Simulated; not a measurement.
# SeBr2O2, HSE06: a self-consistent calculation at fixed positions

Program: an electronic-structure code (development build), plane waves with its own PAW datasets. The cell is a known structure type with other elements put in, then strained and with its atoms displaced. It was generated, and needn't be a real material.

## Input

Lengths are in Å, energies in eV and positions fractional. Keys for the starting density, mixing and convergence are left out.

```yaml
crystal:
  lattice:
    - [-0.000484, 3.932382, 0.000596]
    - [3.933326, -0.000484, 0.003616]
    - [1.960746, 1.965014, -6.171373]
  atoms:
    - { symbol: Se, position: [0.079111, 0.015678, 0.002427] }
    - { symbol: Br, position: [0.345775, 0.335122, 0.323632] }
    - { symbol: Br, position: [0.598987, 0.681673, 0.690636] }
    - { symbol: O, position: [0.536126, 0.968597, 0.987218] }
    - { symbol: O, position: [0.025414, 0.518379, 0.001075] }
kpoints:
  mp_grid: { grid: [3, 3, 2], shift: [0, 0, 0] }
magnetization:
  spin_polarized: false
scf:
  occupations: { method: fermi_dirac }
hamiltonian:
  pseudopotentials: { kind: paw }
  xc: hse06
basis:
  ecutwfc: 420
```

## Result

The hybrid ran on the mesh above. Its free energy and density were then corrected to a 5×5×3 mesh, by adding the change that a PBE run showed between the two meshes.

- Free energy: -12165.0599 eV per cell, -2433.0120 eV per atom (its zero depends on the PAW datasets)
- Valence electrons: 42
- k-points at the start of the run: 10
- Spin: not polarised

Electrons near each atom are the smooth valence density's integral over a sphere (radii in Å: Se 1.40, Br 1.40, O 0.95). The spheres may overlap, only waves up to 11 Å⁻¹ are summed, and the values aren't ionic charges.

| Atom | Electrons |
|---|---|
| Se 1 | 15.33 |
| Br 2 | 5.82 |
| Br 3 | 5.79 |
| O 4 | 5.62 |
| O 5 | 5.56 |

Long-wave Fourier components of the smooth valence density, as its integral over the cell times exp(-iG·r), in electrons:

| h k l | d, Å | Re | Im |
|---|---|---|---|
| 0 0 1 | 6.173 | 20.7 | 0.36 |
| 0 1 0 | 3.750 | 8.23 | 0.48 |
| 1 0 0 | 3.747 | 5.21 | -6.30 |
| 1 0 1 | 3.747 | 7.54 | -6.18 |
| 0 1 1 | 3.746 | 6.90 | 1.09 |
| 0 0 2 | 3.087 | 15.7 | 0.67 |
| 0 1 -1 | 2.846 | 15.2 | 0.08 |
| 1 0 -1 | 2.844 | 13.8 | -3.03 |
| 1 0 2 | 2.843 | 13.7 | -5.15 |
| 0 1 2 | 2.841 | 14.8 | 0.01 |
| 1 -1 0 | 2.781 | 5.62 | -1.04 |
| 1 1 1 | 2.781 | 4.71 | -4.51 |
| 1 -1 1 | 2.537 | -1.10 | -2.82 |
| 1 1 0 | 2.537 | -0.80 | -4.26 |

This state isn't known to be the ground state.
